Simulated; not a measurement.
# Tl5Sc15B5, r2SCAN: a self-consistent calculation at fixed positions

Program: an electronic-structure code (development build), plane waves with its own PAW datasets. The cell is a slab in vacuum. It was generated, and needn't be a real material.

## Input

Lengths are in Å, energies in eV and positions fractional. Keys for the starting density, mixing and convergence are left out.

```yaml
crystal:
  lattice:
    - [4.601808, 0.0, 0.0]
    - [-0.028683, 4.481922, 0.0]
    - [0.0, 0.0, 38.08762619]
  atoms:
    - { symbol: Tl, position: [0.970678, 0.000581, 0.28680888] }
    - { symbol: Tl, position: [0.964907, 0.042324, 0.40834143] }
    - { symbol: Tl, position: [0.941938, 0.052581, 0.52978613] }
    - { symbol: Tl, position: [0.92898, 0.06848, 0.6532994] }
    - { symbol: Tl, position: [0.874176, 0.118549, 0.77683041] }
    - { symbol: Sc, position: [0.480606, 0.990831, 0.22460721] }
    - { symbol: Sc, position: [0.473285, 0.021061, 0.34838492] }
    - { symbol: Sc, position: [0.427152, 0.041779, 0.47123351] }
    - { symbol: Sc, position: [0.416389, 0.030817, 0.58898035] }
    - { symbol: Sc, position: [0.409336, 0.079679, 0.71709398] }
    - { symbol: Sc, position: [0.48888, 0.506917, 0.28768742] }
    - { symbol: Sc, position: [0.479041, 0.515164, 0.40495239] }
    - { symbol: Sc, position: [0.418758, 0.538169, 0.53519671] }
    - { symbol: Sc, position: [0.41057, 0.547953, 0.65339169] }
    - { symbol: Sc, position: [0.375204, 0.606399, 0.77069038] }
    - { symbol: Sc, position: [0.01119, 0.50606, 0.23025029] }
    - { symbol: Sc, position: [0.971813, 0.513352, 0.34771404] }
    - { symbol: Sc, position: [0.967314, 0.550174, 0.47075786] }
    - { symbol: Sc, position: [0.920302, 0.57324, 0.5882429] }
    - { symbol: Sc, position: [0.89745, 0.579819, 0.71908978] }
    - { symbol: B, position: [0.469338, 0.471704, 0.22316959] }
    - { symbol: B, position: [0.465012, 0.484897, 0.34346775] }
    - { symbol: B, position: [0.428917, 0.522449, 0.47047832] }
    - { symbol: B, position: [0.399473, 0.56893, 0.59263917] }
    - { symbol: B, position: [0.396749, 0.583916, 0.71371736] }
kpoints:
  mp_grid: { grid: [4, 4, 1], shift: [0.0, 0.0, 0.0] }
magnetization:
  spin_polarized: false
scf:
  occupations: { method: fermi_dirac }
  lower_state_search: "off"
hamiltonian:
  pseudopotentials: { kind: paw }
  xc: r2scan
efield:
  axis: 3
  dipole_correction: true
basis:
  ecutwfc: 500
```

## Result

- Free energy: -90189.9646 eV per cell, -3607.5986 eV per atom (its zero depends on the PAW datasets)
- Energy extrapolated to zero smearing: -90189.6858 eV per cell
- Valence electrons: 245
- k-points at the start of the run: 10
- Spin: not polarised

Electrons near each atom are the smooth valence density's integral over a sphere (radii in Å: Tl 1.40, Sc 1.40, B 1.15). The spheres may overlap, only waves up to 11 Å⁻¹ are summed, and the values aren't ionic charges.

| Atom | Electrons |
|---|---|
| Tl 1 | 11.48 |
| Tl 2 | 11.48 |
| Tl 3 | 11.52 |
| Tl 4 | 11.42 |
| Tl 5 | 11.39 |
| Sc 6 | 9.63 |
| Sc 7 | 9.73 |
| Sc 8 | 9.68 |
| Sc 9 | 9.74 |
| Sc 10 | 9.70 |
| Sc 11 | 9.66 |
| Sc 12 | 9.53 |
| Sc 13 | 9.67 |
| Sc 14 | 9.55 |
| Sc 15 | 9.58 |
| Sc 16 | 9.63 |
| Sc 17 | 9.62 |
| Sc 18 | 9.65 |
| Sc 19 | 9.64 |
| Sc 20 | 9.64 |
| B 21 | 2.91 |
| B 22 | 3.17 |
| B 23 | 2.99 |
| B 24 | 3.15 |
| B 25 | 3.13 |

Long-wave Fourier components of the smooth valence density, as its integral over the cell times exp(-iG·r), in electrons:

| h k l | d, Å | Re | Im |
|---|---|---|---|
| 0 0 1 | 38.088 | -120 | -0.32 |
| 0 0 2 | 19.044 | -41.7 | 0.98 |
| 0 0 3 | 12.696 | 21.5 | 0.27 |
| 0 0 4 | 9.522 | 35.0 | -4.12 |
| 0 0 5 | 7.617 | 3.45 | 6.63 |
| 0 0 6 | 6.348 | -24.0 | -4.07 |
| 0 0 7 | 5.441 | -13.4 | -1.59 |
| 0 0 8 | 4.761 | 10.4 | 4.45 |
| 1 0 0 | 4.602 | -3.09 | -5.68 |
| 1 0 1 | 4.569 | 0.14 | 6.49 |
| 1 0 -1 | 4.569 | 0.36 | 2.54 |
| 0 1 0 | 4.482 | -5.37 | -0.98 |
| 1 0 2 | 4.473 | -1.12 | -0.34 |
| 1 0 -2 | 4.473 | 7.15 | -4.30 |

This state isn't known to be the ground state.
